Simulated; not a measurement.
# N4F4In4, r2SCAN: a self-consistent calculation at fixed positions

Program: an electronic-structure code (development build), plane waves with its own PAW datasets. The cell is a known structure type with other elements put in, at an estimated volume. It was generated, and needn't be a real material.

## Input

Lengths are in Å, energies in eV and positions fractional. Keys for the starting density, mixing and convergence are left out.

```yaml
crystal:
  lattice:
    - [-4.144037, 0.0, 3.49089]
    - [4.144037, 0.0, 3.49089]
    - [0.0, 5.051599, 3.49089]
  atoms:
    - { symbol: "N", position: [0.7382, 0.9882, 0.5236] }
    - { symbol: "N", position: [0.0118, 0.2618, 0.9764] }
    - { symbol: "N", position: [0.2618, 0.0118, 0.4764] }
    - { symbol: "N", position: [0.9882, 0.7382, 0.0236] }
    - { symbol: F, position: [0.5, 0.5, 0.0] }
    - { symbol: F, position: [0.0, 0.5, 0.5] }
    - { symbol: F, position: [0.5, 0.5, 0.5] }
    - { symbol: F, position: [0.5, 0.0, 0.0] }
    - { symbol: In, position: [0.6742, 0.3258, 0.25] }
    - { symbol: In, position: [0.0758, 0.9242, 0.25] }
    - { symbol: In, position: [0.3258, 0.6742, 0.75] }
    - { symbol: In, position: [0.9242, 0.0758, 0.75] }
kpoints:
  mp_grid: { grid: [4, 4, 4], shift: [0.5, 0.5, 0.0] }
magnetization:
  spin_polarized: false
scf:
  occupations: { method: fermi_dirac }
  lower_state_search: "off"
hamiltonian:
  pseudopotentials: { kind: paw }
  xc: r2scan
basis:
  ecutwfc: 500
```

## Result

- Free energy: -27221.3366 eV per cell, -2268.4447 eV per atom (its zero depends on the PAW datasets)
- Energy extrapolated to zero smearing: -27221.2382 eV per cell
- Valence electrons: 100
- k-points at the start of the run: 15
- Spin: not polarised

Electrons near each atom are the smooth valence density's integral over a sphere (radii in Å: N 1.02, F 0.96, In 1.40). The spheres may overlap, only waves up to 11 Å⁻¹ are summed, and the values aren't ionic charges.

| Atom | Electrons |
|---|---|
| N 1 | 4.82 |
| N 2 | 4.82 |
| N 3 | 4.82 |
| N 4 | 4.82 |
| F 5 | 6.77 |
| F 6 | 6.77 |
| F 7 | 6.77 |
| F 8 | 6.77 |
| In 9 | 11.81 |
| In 10 | 11.81 |
| In 11 | 11.81 |
| In 12 | 11.81 |

Long-wave Fourier components of the smooth valence density, as its integral over the cell times exp(-iG·r), in electrons:

| h k l | d, Å | Re | Im |
|---|---|---|---|
| 0 1 0 | 4.721 | 3.79 | 0.00 |
| 0 1 1 | 4.721 | -3.79 | 0.00 |
| 1 0 0 | 4.721 | 3.79 | 0.00 |
| 1 0 1 | 4.721 | 3.79 | 0.00 |
| 1 -1 1 | 3.204 | -27.7 | 0.00 |
| 1 -1 -1 | 3.204 | 27.7 | 0.00 |
| 1 1 0 | 2.872 | 27.1 | 0.00 |
| 1 1 2 | 2.872 | -27.1 | 0.00 |
| 0 1 2 | 2.849 | -9.00 | 0.00 |
| 0 1 -1 | 2.849 | 9.00 | 0.00 |
| 1 0 2 | 2.849 | -9.00 | 0.00 |
| 1 0 -1 | 2.849 | -9.00 | 0.00 |
| 0 2 1 | 2.670 | 9.65 | 0.00 |
| 2 0 1 | 2.670 | -9.65 | 0.00 |

This state isn't known to be the ground state.
